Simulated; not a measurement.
# Dy4Pb2Sb4, PBE: a self-consistent calculation at fixed positions

Program: an electronic-structure code (development build), plane waves with its own PAW datasets. The cell is a known structure type with other elements put in, then strained and with its atoms displaced. It was generated, and needn't be a real material.

## Input

Lengths are in Å, energies in eV and positions fractional. Keys for the starting density, mixing and convergence are left out.

```yaml
crystal:
  lattice:
    - [8.424802, -0.08283, 0.02343]
    - [-0.08283, 8.531755, -0.00105]
    - [0.011056, -0.000496, 3.985947]
  atoms:
    - { symbol: Dy, position: [0.177459, 0.664831, 0.514121] }
    - { symbol: Dy, position: [0.320935, 0.186729, 0.492755] }
    - { symbol: Dy, position: [0.831357, 0.325364, 0.50832] }
    - { symbol: Dy, position: [0.673329, 0.81404, 0.487582] }
    - { symbol: Pb, position: [0.003976, 0.999103, 0.036246] }
    - { symbol: Pb, position: [0.516978, 0.508892, 0.957578] }
    - { symbol: Sb, position: [0.376352, 0.86637, 0.964586] }
    - { symbol: Sb, position: [0.120142, 0.371598, 0.000123] }
    - { symbol: Sb, position: [0.642868, 0.126495, 0.022704] }
    - { symbol: Sb, position: [0.875718, 0.627981, 0.988416] }
kpoints:
  mp_grid: { grid: [2, 2, 5], shift: [0.5, 0.0, 0.0] }
magnetization:
  spin_polarized: false
scf:
  occupations: { method: fermi_dirac }
  lower_state_search: "off"
hamiltonian:
  pseudopotentials: { kind: paw }
  xc: pbe
basis:
  ecutwfc: 420
```

## Result

- Free energy: -92165.0587 eV per cell, -9216.5059 eV per atom (its zero depends on the PAW datasets)
- Energy extrapolated to zero smearing: -92163.5001 eV per cell
- Valence electrons: 168
- k-points at the start of the run: 10
- Spin: not polarised

Electrons near each atom are the smooth valence density's integral over a sphere (radii in Å: Dy 1.40, Pb 1.40, Sb 1.40). The spheres may overlap, only waves up to 11 Å⁻¹ are summed, and the values aren't ionic charges.

| Atom | Electrons |
|---|---|
| Dy 1 | 17.90 |
| Dy 2 | 17.86 |
| Dy 3 | 17.92 |
| Dy 4 | 17.90 |
| Pb 5 | 11.98 |
| Pb 6 | 12.00 |
| Sb 7 | 13.19 |
| Sb 8 | 13.26 |
| Sb 9 | 13.19 |
| Sb 10 | 13.24 |

Long-wave Fourier components of the smooth valence density, as its integral over the cell times exp(-iG·r), in electrons:

| h k l | d, Å | Re | Im |
|---|---|---|---|
| 0 1 0 | 8.530 | -3.72 | 0.60 |
| 1 0 0 | 8.424 | 2.14 | 1.65 |
| 1 -1 0 | 6.053 | -14.5 | 3.72 |
| 1 1 0 | 5.936 | -15.9 | -3.06 |
| 0 2 0 | 4.265 | -20.5 | -1.95 |
| 2 0 0 | 4.212 | -17.9 | -2.02 |
| 0 0 1 | 3.986 | 1.89 | 2.27 |
| 1 -2 0 | 3.836 | 12.5 | 0.33 |
| 2 -1 0 | 3.806 | -12.8 | -0.66 |
| 1 2 0 | 3.776 | -7.88 | 0.70 |
| 2 1 0 | 3.748 | 11.5 | 3.03 |
| 0 1 -1 | 3.611 | 5.74 | 7.19 |
| 0 1 1 | 3.611 | -1.05 | -4.83 |
| 1 0 1 | 3.611 | 3.70 | -0.41 |

This state isn't known to be the ground state.
